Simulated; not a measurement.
# AuCl2, PBE: a self-consistent calculation at fixed positions

Program: an electronic-structure code (development build), plane waves with its own PAW datasets. The cell is a known structure type with other elements put in, then strained and with its atoms displaced. It was generated, and needn't be a real material.

## Input

Lengths are in Å, energies in eV and positions fractional. Keys for the starting density, mixing and convergence are left out.

```yaml
crystal:
  lattice:
    - [-0.037519, 3.345274, 0.017789]
    - [3.537656, -1.711889, -0.015161]
    - [0.179448, 1.63941, -5.97753]
  atoms:
    - { symbol: Au, position: [0.018112, 0.013598, 0.995353] }
    - { symbol: Cl, position: [0.508531, 0.787825, 0.764345] }
    - { symbol: Cl, position: [0.497652, 0.207287, 0.224941] }
kpoints:
  mp_grid: { grid: [6, 5, 3], shift: [0.5, 0.0, 0.0] }
magnetization:
  spin_polarized: false
scf:
  occupations: { method: fermi_dirac }
  lower_state_search: "off"
hamiltonian:
  pseudopotentials: { kind: paw }
  xc: pbe
basis:
  ecutwfc: 420
```

## Result

- Free energy: -15308.2611 eV per cell, -5102.7537 eV per atom (its zero depends on the PAW datasets)
- Energy extrapolated to zero smearing: -15308.2219 eV per cell
- Valence electrons: 33
- k-points at the start of the run: 45
- Spin: not polarised

Electrons near each atom are the smooth valence density's integral over a sphere (radii in Å: Au 1.40, Cl 1.28). The spheres may overlap, only waves up to 11 Å⁻¹ are summed, and the values aren't ionic charges.

| Atom | Electrons |
|---|---|
| Au 1 | 18.12 |
| Cl 2 | 6.33 |
| Cl 3 | 6.38 |

Long-wave Fourier components of the smooth valence density, as its integral over the cell times exp(-iG·r), in electrons:

| h k l | d, Å | Re | Im |
|---|---|---|---|
| 0 0 1 | 5.986 | 18.0 | 0.53 |
| 0 1 0 | 3.516 | 15.2 | -1.08 |
| 0 1 1 | 3.079 | 5.26 | -0.99 |
| 0 0 2 | 2.993 | 4.99 | 0.23 |
| 0 1 -1 | 2.987 | 18.2 | -1.45 |
| 1 -1 0 | 2.970 | 10.1 | -0.28 |
| 1 -1 1 | 2.935 | 4.73 | 0.01 |
| 1 0 1 | 2.909 | 10.3 | -0.98 |
| 1 0 0 | 2.902 | 4.63 | -1.16 |
| 1 -1 -1 | 2.451 | 14.2 | -0.86 |
| 1 0 2 | 2.402 | 13.9 | -0.31 |
| 1 -1 2 | 2.393 | 9.06 | 0.28 |
| 1 0 -1 | 2.389 | 8.67 | -1.29 |
| 0 1 2 | 2.319 | 6.74 | -0.43 |

This state isn't known to be the ground state.
